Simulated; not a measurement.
# Na2Fe2F6, PBE +U: a self-consistent calculation at fixed positions

Program: an electronic-structure code (development build), plane waves with its own PAW datasets. The cell is strained, with displaced atoms. It was generated, and needn't be a real material.

## Input

Lengths are in Å, energies in eV and positions fractional. Keys for the starting density, mixing and convergence are left out.

```yaml
crystal:
  lattice:
    - [3.119797, -0.004464, -0.002931]
    - [1.567161, -5.067107, -0.016254]
    - [0.006968, -0.02161, -7.425283]
  atoms:
    - { symbol: Na, position: [0.801768, 0.525678, 0.779354] }
    - { symbol: Na, position: [0.247837, 0.488127, 0.235149] }
    - { symbol: Fe, position: [0.014566, 0.009821, 0.988749], spin: 4.0 }
    - { symbol: Fe, position: [0.018673, 0.01659, 0.502026], spin: -4.0 }
    - { symbol: F, position: [0.124416, 0.757575, 0.728072] }
    - { symbol: F, position: [0.922529, 0.144806, 0.247892] }
    - { symbol: F, position: [0.584698, 0.724679, 0.049447] }
    - { symbol: F, position: [0.340527, 0.291011, 0.539971] }
    - { symbol: F, position: [0.298659, 0.295711, 0.922639] }
    - { symbol: F, position: [0.624766, 0.744537, 0.46421] }
kpoints:
  mp_grid: { grid: [6, 4, 3], shift: [0.0, 0.5, 0.0] }
magnetization:
  spin_polarized: true
scf:
  occupations: { method: fermi_dirac }
hamiltonian:
  pseudopotentials: { kind: paw }
  xc: pbe
  hubbard:
    projectors: all-electron-ortho-atomic
    sites: [{ species: Fe, l: d, u_eff: 6.28 }]
basis:
  ecutwfc: 420
```

## Result

- Free energy: -16786.3959 eV per cell, -1678.6396 eV per atom (its zero depends on the PAW datasets)
- Energy extrapolated to zero smearing: -16786.3959 eV per cell
- Valence electrons: 92
- k-points at the start of the run: 36
- Spin: collinear
- Total spin moment of the cell: about 0.0 μB

Electrons near each atom are the smooth valence density's integral over a sphere (radii in Å: Na 1.40, Fe 1.40, F 0.96). The spheres may overlap, only waves up to 11 Å⁻¹ are summed, and the values aren't ionic charges. The spin moments are the program's own, from other spheres that don't overlap.

| Atom | Electrons | Spin moment, μB |
|---|---|---|
| Na 1 | 9.12 | 0.00 |
| Na 2 | 8.33 | 0.00 |
| Fe 3 | 15.13 | 3.43 |
| Fe 4 | 15.37 | -3.42 |
| F 5 | 6.76 | -0.01 |
| F 6 | 6.76 | 0.01 |
| F 7 | 6.73 | 0.04 |
| F 8 | 6.72 | -0.04 |
| F 9 | 6.74 | 0.03 |
| F 10 | 6.73 | -0.05 |

Long-wave Fourier components of the smooth valence density, as its integral over the cell times exp(-iG·r), in electrons:

| h k l | d, Å | Re | Im |
|---|---|---|---|
| 0 0 1 | 7.425 | 0.58 | 2.38 |
| 0 1 0 | 5.065 | 11.3 | 0.24 |
| 0 1 1 | 4.196 | -7.99 | -3.12 |
| 0 1 -1 | 4.173 | 2.38 | 3.38 |
| 0 0 2 | 3.713 | 18.1 | 2.09 |
| 0 1 2 | 3.003 | 31.9 | -1.82 |
| 0 1 -2 | 2.986 | 24.8 | -1.40 |
| 1 1 0 | 2.984 | 13.3 | -4.05 |
| 1 0 0 | 2.979 | 20.0 | -7.22 |
| 1 1 1 | 2.772 | 2.00 | -6.31 |
| 1 1 -1 | 2.765 | -1.54 | 1.70 |
| 1 0 1 | 2.765 | -0.54 | 2.80 |
| 1 0 -1 | 2.765 | 1.72 | -2.61 |
| 0 2 0 | 2.532 | 7.77 | -5.50 |

This state isn't known to be the ground state.
